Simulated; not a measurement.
# Eu4Ga4Ge4, r2SCAN: a self-consistent calculation at fixed positions

Program: an electronic-structure code (development build), plane waves with its own PAW datasets. The cell is strained, with displaced atoms. It was generated, and needn't be a real material.

## Input

Lengths are in Å, energies in eV and positions fractional. Keys for the starting density, mixing and convergence are left out.

```yaml
crystal:
  lattice:
    - [2.167873, 3.828592, 0.062582]
    - [-2.218339, 3.857728, 0.077711]
    - [-0.064003, 0.342654, 18.014106]
  atoms:
    - { symbol: Eu, position: [0.9762, 0.967795, 0.006204] }
    - { symbol: Eu, position: [0.048412, 0.958204, 0.493266] }
    - { symbol: Eu, position: [0.948861, 0.997648, 0.258962] }
    - { symbol: Eu, position: [0.011362, 0.97594, 0.742651] }
    - { symbol: Ga, position: [0.671784, 0.648147, 0.145214] }
    - { symbol: Ga, position: [0.373809, 0.361777, 0.631782] }
    - { symbol: Ga, position: [0.666938, 0.640958, 0.350423] }
    - { symbol: Ga, position: [0.308565, 0.439942, 0.845454] }
    - { symbol: Ge, position: [0.350442, 0.355245, 0.10457] }
    - { symbol: Ge, position: [0.644617, 0.653713, 0.618944] }
    - { symbol: Ge, position: [0.351325, 0.324548, 0.382144] }
    - { symbol: Ge, position: [0.682642, 0.703905, 0.890794] }
kpoints:
  mp_grid: { grid: [5, 5, 1], shift: [0.5, 0.5, 0.5] }
magnetization:
  spin_polarized: false
scf:
  occupations: { method: fermi_dirac }
  lower_state_search: standard
hamiltonian:
  pseudopotentials: { kind: paw }
  xc: r2scan
basis:
  ecutwfc: 500
```

## Result

- Free energy: -67469.8684 eV per cell, -5622.4890 eV per atom (its zero depends on the PAW datasets)
- Energy extrapolated to zero smearing: -67469.5817 eV per cell
- Valence electrons: 176
- k-points at the start of the run: 13
- Spin: not polarised

Electrons near each atom are the smooth valence density's integral over a sphere (radii in Å: Eu 1.40, Ga 1.40, Ge 1.40). The spheres may overlap, only waves up to 11 Å⁻¹ are summed, and the values aren't ionic charges.

| Atom | Electrons |
|---|---|
| Eu 1 | 14.66 |
| Eu 2 | 14.64 |
| Eu 3 | 14.72 |
| Eu 4 | 14.71 |
| Ga 5 | 11.99 |
| Ga 6 | 12.19 |
| Ga 7 | 12.11 |
| Ga 8 | 12.06 |
| Ge 9 | 12.96 |
| Ge 10 | 13.10 |
| Ge 11 | 13.00 |
| Ge 12 | 12.91 |

Long-wave Fourier components of the smooth valence density, as the integral over the cell of the density times exp(-iG·r), in electrons:

| h k l | d, Å | Re | Im |
|---|---|---|---|
| 0 0 1 | 18.005 | -1.56 | -1.42 |
| 0 0 2 | 9.002 | -4.16 | -0.39 |
| 0 0 3 | 6.002 | 7.29 | -2.65 |
| 0 0 4 | 4.501 | -30.8 | -7.77 |
| 1 1 0 | 3.841 | 16.1 | 12.7 |
| 0 1 0 | 3.830 | -4.53 | 12.9 |
| 1 0 0 | 3.788 | -0.49 | 3.13 |
| 1 1 1 | 3.785 | -7.84 | 9.34 |
| 0 1 1 | 3.765 | -5.57 | 2.16 |
| 1 1 -1 | 3.728 | -1.22 | 3.22 |
| 0 1 -1 | 3.728 | 2.87 | 7.05 |
| 1 0 1 | 3.716 | 11.5 | 5.82 |
| 1 0 -1 | 3.697 | -5.15 | 5.49 |
| 0 0 5 | 3.601 | -3.04 | -4.63 |

This state isn't known to be the ground state. Spin polarisation was switched off, and a magnetic state may lie much lower.
